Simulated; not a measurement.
# NaFeO2, RPBE with spin-orbit coupling: a self-consistent calculation at fixed positions

Program: an electronic-structure code (development build), plane waves with its own PAW datasets. The cell matches entry 1010644 of the Crystallography Open Database, at 0.982 times its volume per atom.

## Input

Lengths are in Å, energies in eV and positions fractional. Keys for the starting density, mixing and convergence are left out.

```yaml
crystal:
  lattice:
    - [5.55684321, 0.0, 0.0]
    - [4.74657793, 2.8893696, 0.0]
    - [4.74657793, 1.33107767, 2.56450799]
  atoms:
    - { symbol: Na, position: [0.0, 0.0, 0.0] }
    - { symbol: Fe, position: [0.5, 0.5, 0.5], spin: 4, spin_axis: [1.0, 0.0, 0.0] }
    - { symbol: O, position: [0.222, 0.222, 0.222] }
    - { symbol: O, position: [0.778, 0.778, 0.778] }
kpoints:
  mp_grid: { grid: [7, 7, 7], shift: [0.5, 0.5, 0.5] }
magnetization:
  noncollinear: true
  spin_orbit: true
scf:
  occupations: { method: fermi_dirac }
hamiltonian:
  pseudopotentials: { kind: paw_fr }
  xc: rpbe
basis:
  ecutwfc: 420
```

## Result

- Free energy: -7113.1123 eV per cell, -1778.2781 eV per atom (its zero depends on the PAW datasets)
- Energy extrapolated to zero smearing: -7113.0649 eV per cell
- Valence electrons: 37
- k-points at the start of the run: 100
- Spin: spinor wavefunctions
- Total spin moment of the cell: about (0.5, -0.7, -0.5) μB

Electrons near each atom are the smooth valence density's integral over a sphere (radii in Å: Na 1.40, Fe 1.40, O 0.95). The spheres may overlap, only waves up to 11 Å⁻¹ are summed, and the values aren't ionic charges. The spin moments are the program's own, under a smooth weight round each atom that overlaps its neighbours', so an atom can show some of a neighbour's spin and they needn't add up to the total.

| Atom | Electrons | Spin moment (x, y, z), μB |
|---|---|---|
| Na 1 | 8.40 | -0.02, -0.01, -0.01 |
| Fe 2 | 16.76 | 0.43, -0.66, -0.40 |
| O 3 | 5.72 | 0.11, -0.09, -0.06 |
| O 4 | 5.72 | 0.11, -0.09, -0.06 |

Long-wave Fourier components of the smooth valence density, as its integral over the cell times exp(-iG·r), in electrons:

| h k l | d, Å | Re | Im |
|---|---|---|---|
| 1 1 1 | 5.280 | -11.7 | 0.00 |
| 2 2 2 | 2.640 | 12.6 | 0.00 |
| 1 0 0 | 2.564 | -2.73 | 0.00 |
| 0 1 0 | 2.564 | -2.73 | 0.00 |
| 0 0 1 | 2.564 | -2.73 | 0.00 |
| 0 1 1 | 2.469 | 8.90 | 0.00 |
| 1 0 1 | 2.469 | 8.90 | 0.00 |
| 1 1 0 | 2.469 | 8.90 | 0.00 |
| 2 1 1 | 2.173 | 19.9 | 0.00 |
| 1 2 1 | 2.173 | 19.9 | 0.00 |
| 1 1 2 | 2.173 | 19.9 | 0.00 |
| 2 2 1 | 2.009 | 1.53 | 0.00 |
| 2 1 2 | 2.009 | 1.53 | 0.00 |
| 1 2 2 | 2.009 | 1.53 | 0.00 |

This state isn't known to be the ground state.
